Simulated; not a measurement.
# Nb2Cr2F12, PBE: a self-consistent calculation at fixed positions

Program: an electronic-structure code (development build), plane waves with its own PAW datasets. The cell is a slab in vacuum. It was generated, and needn't be a real material.

## Input

Lengths are in Å, energies in eV and positions fractional. Keys for the starting density, mixing and convergence are left out.

```yaml
crystal:
  lattice:
    - [5.777153, 0.0, 0.0]
    - [-0.435613, -5.778517, 0.0]
    - [0.0, 0.0, 22.98624035]
  atoms:
    - { symbol: Nb, position: [0.147994, 0.122595, 0.37517028] }
    - { symbol: Nb, position: [0.616684, 0.610669, 0.54836497] }
    - { symbol: Cr, position: [0.661391, 0.597271, 0.3739889] }
    - { symbol: Cr, position: [0.15687, 0.125794, 0.5464552] }
    - { symbol: F, position: [0.35634, 0.39296, 0.36978644] }
    - { symbol: F, position: [0.859541, 0.850828, 0.55061611] }
    - { symbol: F, position: [0.14633, 0.098023, 0.45178902] }
    - { symbol: F, position: [0.590006, 0.613231, 0.63021356] }
    - { symbol: F, position: [0.874781, 0.894683, 0.37591904] }
    - { symbol: F, position: [0.402096, 0.373904, 0.54789975] }
    - { symbol: F, position: [0.601186, 0.619374, 0.45993078] }
    - { symbol: F, position: [0.107945, 0.098416, 0.62826713] }
    - { symbol: F, position: [0.914444, 0.313662, 0.37483542] }
    - { symbol: F, position: [0.408618, 0.81084, 0.55091186] }
    - { symbol: F, position: [0.341647, 0.898827, 0.37370619] }
    - { symbol: F, position: [0.856545, 0.385571, 0.535681] }
kpoints:
  mp_grid: { grid: [3, 3, 1], shift: [0.0, 0.0, 0.0] }
magnetization:
  spin_polarized: false
scf:
  occupations: { method: fermi_dirac }
  lower_state_search: "off"
hamiltonian:
  pseudopotentials: { kind: paw }
  xc: pbe
efield:
  axis: 3
  dipole_correction: true
basis:
  ecutwfc: 420
```

## Result

- Free energy: -25559.4305 eV per cell, -1597.4644 eV per atom (its zero depends on the PAW datasets)
- Energy extrapolated to zero smearing: -25559.0907 eV per cell
- Valence electrons: 138
- k-points at the start of the run: 5
- Spin: not polarised

Electrons near each atom are the smooth valence density's integral over a sphere (radii in Å: Nb 1.40, Cr 1.40, F 0.96). The spheres may overlap, only waves up to 11 Å⁻¹ are summed, and the values aren't ionic charges.

| Atom | Electrons |
|---|---|
| Nb 1 | 13.02 |
| Nb 2 | 12.91 |
| Cr 3 | 13.10 |
| Cr 4 | 13.20 |
| F 5 | 6.77 |
| F 6 | 6.75 |
| F 7 | 6.83 |
| F 8 | 6.69 |
| F 9 | 6.75 |
| F 10 | 6.86 |
| F 11 | 6.74 |
| F 12 | 6.61 |
| F 13 | 6.80 |
| F 14 | 6.85 |
| F 15 | 6.81 |
| F 16 | 6.71 |

Long-wave Fourier components of the smooth valence density, as its integral over the cell times exp(-iG·r), in electrons:

| h k l | d, Å | Re | Im |
|---|---|---|---|
| 0 0 1 | 22.986 | -113 | -16.5 |
| 0 0 2 | 11.493 | 54.4 | 17.2 |
| 0 0 3 | 7.662 | 5.92 | 2.39 |
| 0 1 0 | 5.779 | -1.38 | -0.82 |
| 1 0 0 | 5.761 | -2.78 | -2.74 |
| 0 0 4 | 5.747 | -37.6 | -32.4 |
| 0 1 1 | 5.604 | -1.26 | -0.01 |
| 0 1 -1 | 5.604 | 4.14 | 0.90 |
| 1 0 1 | 5.588 | 2.61 | -0.96 |
| 1 0 -1 | 5.588 | 3.08 | 5.17 |
| 0 1 2 | 5.163 | 2.09 | 1.40 |
| 0 1 -2 | 5.163 | -5.43 | -0.73 |
| 1 0 2 | 5.150 | -2.83 | 4.25 |
| 1 0 -2 | 5.150 | -3.09 | -5.47 |

This state isn't known to be the ground state.
